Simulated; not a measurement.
# Mo2Ni2Si4, PBE: a self-consistent calculation at fixed positions

Program: an electronic-structure code (development build), plane waves with its own PAW datasets. The cell is a known structure type with other elements put in, then strained and with its atoms displaced. It was generated, and needn't be a real material.

## Input

Lengths are in Å, energies in eV and positions fractional. Keys for the starting density, mixing and convergence are left out.

```yaml
crystal:
  lattice:
    - [3.764931, -0.008575, -0.098658]
    - [1.900412, -7.885747, -0.124456]
    - [0.098398, -0.035801, -3.662271]
  atoms:
    - { symbol: Mo, position: [0.11198, 0.783667, 0.700749] }
    - { symbol: Mo, position: [0.897966, 0.212726, 0.278441] }
    - { symbol: Ni, position: [0.312762, 0.340171, 0.740067] }
    - { symbol: Ni, position: [0.696398, 0.649447, 0.261712] }
    - { symbol: Si, position: [0.507982, 0.084574, 0.715545] }
    - { symbol: Si, position: [0.502429, 0.919411, 0.213025] }
    - { symbol: Si, position: [0.761948, 0.514178, 0.76496] }
    - { symbol: Si, position: [0.230964, 0.525658, 0.252616] }
kpoints:
  mp_grid: { grid: [5, 3, 5], shift: [0.0, 0.0, 0.5] }
magnetization:
  spin_polarized: false
scf:
  occupations: { method: fermi_dirac, width: 0.144 }
  lower_state_search: "off"
hamiltonian:
  pseudopotentials: { kind: paw }
  xc: pbe
basis:
  ecutwfc: 420
```

## Result

- Free energy: -24133.4310 eV per cell, -3016.6789 eV per atom (its zero depends on the PAW datasets)
- Energy extrapolated to zero smearing: -24133.2273 eV per cell
- Valence electrons: 80
- k-points at the start of the run: 38
- Spin: not polarised

Electrons near each atom are the smooth valence density's integral over a sphere (radii in Å: Mo 1.40, Ni 1.38, Si 1.40). The spheres may overlap, only waves up to 11 Å⁻¹ are summed, and the values aren't ionic charges.

| Atom | Electrons |
|---|---|
| Mo 1 | 12.57 |
| Mo 2 | 12.46 |
| Ni 3 | 18.48 |
| Ni 4 | 18.96 |
| Si 5 | 4.11 |
| Si 6 | 3.88 |
| Si 7 | 4.23 |
| Si 8 | 4.25 |

Long-wave Fourier components of the smooth valence density, as its integral over the cell times exp(-iG·r), in electrons:

| h k l | d, Å | Re | Im |
|---|---|---|---|
| 0 1 0 | 7.880 | -14.6 | 0.18 |
| 0 2 0 | 3.940 | -22.9 | -2.16 |
| 1 1 0 | 3.661 | -5.66 | -0.17 |
| 0 0 1 | 3.658 | -6.39 | -0.26 |
| 1 0 0 | 3.655 | 0.78 | -0.04 |
| 0 1 1 | 3.342 | 9.09 | -0.32 |
| 0 1 -1 | 3.294 | -8.86 | -1.34 |
| 1 2 0 | 3.064 | 19.6 | 1.14 |
| 1 -1 0 | 3.053 | 17.6 | -1.41 |
| 0 2 1 | 2.707 | -24.7 | -1.38 |
| 1 1 1 | 2.663 | -30.1 | -0.84 |
| 0 2 -1 | 2.656 | 31.9 | 1.72 |
| 1 0 1 | 2.649 | 28.5 | -0.60 |
| 0 3 0 | 2.627 | 15.3 | 2.67 |

This state isn't known to be the ground state.
